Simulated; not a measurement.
# YbGe5Co, r2SCAN: a self-consistent calculation at fixed positions

Program: an electronic-structure code (development build), plane waves with its own PAW datasets. The cell is a known structure type with other elements put in, at an estimated volume. It was generated, and needn't be a real material.

## Input

Lengths are in Å, energies in eV and positions fractional. Keys for the starting density, mixing and convergence are left out.

```yaml
crystal:
  lattice:
    - [4.103327, 0.0, 0.0]
    - [0.0, 4.103327, 0.0]
    - [0.0, 0.0, 6.69007]
  atoms:
    - { symbol: Yb, position: [0.0, 0.0, 0.0] }
    - { symbol: Ge, position: [0.5, 0.5, 0.0] }
    - { symbol: Ge, position: [0.5, 0.0, 0.30469] }
    - { symbol: Ge, position: [0.0, 0.5, 0.30469] }
    - { symbol: Ge, position: [0.5, 0.0, 0.69531] }
    - { symbol: Ge, position: [0.0, 0.5, 0.69531] }
    - { symbol: Co, position: [0.0, 0.0, 0.5] }
kpoints:
  mp_grid: { grid: [5, 5, 3], shift: [0.5, 0.5, 0.0] }
magnetization:
  spin_polarized: false
scf:
  occupations: { method: fermi_dirac }
  lower_state_search: standard
hamiltonian:
  pseudopotentials: { kind: paw }
  xc: r2scan
basis:
  ecutwfc: 500
```

## Result

- Free energy: -40452.7634 eV per cell, -5778.9662 eV per atom (its zero depends on the PAW datasets)
- Energy extrapolated to zero smearing: -40452.7070 eV per cell
- Valence electrons: 111
- k-points at the start of the run: 12
- Spin: not polarised

Electrons near each atom are the smooth valence density's integral over a sphere (radii in Å: Yb 1.40, Ge 1.40, Co 1.39). The spheres may overlap, only waves up to 11 Å⁻¹ are summed, and the values aren't ionic charges.

| Atom | Electrons |
|---|---|
| Yb 1 | 22.31 |
| Ge 2 | 13.05 |
| Ge 3 | 13.11 |
| Ge 4 | 13.11 |
| Ge 5 | 13.11 |
| Ge 6 | 13.11 |
| Co 7 | 17.26 |

Long-wave Fourier components of the smooth valence density, as its integral over the cell times exp(-iG·r), in electrons:

| h k l | d, Å | Re | Im |
|---|---|---|---|
| 0 0 1 | 6.690 | 1.56 | 0.00 |
| 0 1 0 | 4.103 | 22.3 | 0.00 |
| 1 0 0 | 4.103 | 22.3 | 0.00 |
| 0 1 1 | 3.498 | -6.25 | 0.00 |
| 0 1 -1 | 3.498 | -6.25 | 0.00 |
| 1 0 1 | 3.498 | -6.25 | 0.00 |
| 1 0 -1 | 3.498 | -6.25 | 0.00 |
| 0 0 2 | 3.345 | 9.38 | 0.00 |
| 1 1 0 | 2.901 | 0.05 | 0.00 |
| 1 -1 0 | 2.901 | 0.05 | 0.00 |
| 1 1 1 | 2.662 | 24.4 | 0.00 |
| 1 1 -1 | 2.662 | 24.4 | 0.00 |
| 1 -1 1 | 2.662 | 24.4 | 0.00 |
| 1 -1 -1 | 2.662 | 24.4 | 0.00 |

This state isn't known to be the ground state.
